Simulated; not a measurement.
# Bi2, a composed functional: a self-consistent calculation at fixed positions

Program: an electronic-structure code (development build), plane waves with its own PAW datasets. The cell is a known structure type with other elements put in, then strained and with its atoms displaced. It was generated, and needn't be a real material.

## Input

Lengths are in Å, energies in eV and positions fractional. Keys for the starting density, mixing and convergence are left out.

```yaml
crystal:
  lattice:
    - [1.781517, 3.241299, 0.031391]
    - [-1.653095, 3.167154, -0.047157]
    - [0.125548, -0.014549, 5.668777]
  atoms:
    - { symbol: Bi, position: [0.364108, 0.321347, 0.250825] }
    - { symbol: Bi, position: [0.684269, 0.645066, 0.770686] }
kpoints:
  mp_grid: { grid: [6, 6, 3], shift: [0.5, 0.5, 0.5] }
magnetization:
  spin_polarized: false
scf:
  occupations: { method: fermi_dirac }
  lower_state_search: "off"
hamiltonian:
  pseudopotentials: { kind: paw }
  xc:
    exchange: { pbe: { weight: 1.0, kappa: 0.991, mu: 0.2571 } }
    correlation: pbe
basis:
  ecutwfc: 420
```

## Result

- Free energy: -24936.3236 eV per cell, -12468.1618 eV per atom (its zero depends on the PAW datasets)
- Energy extrapolated to zero smearing: -24936.2976 eV per cell
- Valence electrons: 30
- k-points at the start of the run: 54
- Spin: not polarised

Electrons near each atom are the smooth valence density's integral over a sphere (radii in Å: Bi 1.40). The spheres may overlap, only waves up to 11 Å⁻¹ are summed, and the values aren't ionic charges.

| Atom | Electrons |
|---|---|
| Bi 1 | 12.74 |
| Bi 2 | 12.74 |

Long-wave Fourier components of the smooth valence density, as its integral over the cell times exp(-iG·r), in electrons:

| h k l | d, Å | Re | Im |
|---|---|---|---|
| 0 0 1 | 5.664 | 1.52 | -0.10 |
| 1 1 0 | 3.202 | -7.34 | 0.34 |
| 1 0 0 | 3.078 | -8.54 | 1.31 |
| 0 1 0 | 2.972 | -8.13 | -0.86 |
| 0 0 2 | 2.832 | -14.5 | 1.97 |
| 1 1 -1 | 2.795 | -13.4 | -0.28 |
| 1 1 1 | 2.780 | 12.5 | -1.43 |
| 1 0 1 | 2.748 | -12.1 | 2.71 |
| 0 1 -1 | 2.679 | 11.0 | 1.93 |
| 1 0 -1 | 2.663 | 11.0 | -0.93 |
| 0 1 1 | 2.587 | -11.6 | -0.44 |
| 1 1 -2 | 2.128 | 3.15 | 0.28 |
| 1 0 2 | 2.124 | 3.99 | -1.18 |
| 1 1 2 | 2.115 | 5.20 | -0.95 |

This state isn't known to be the ground state.
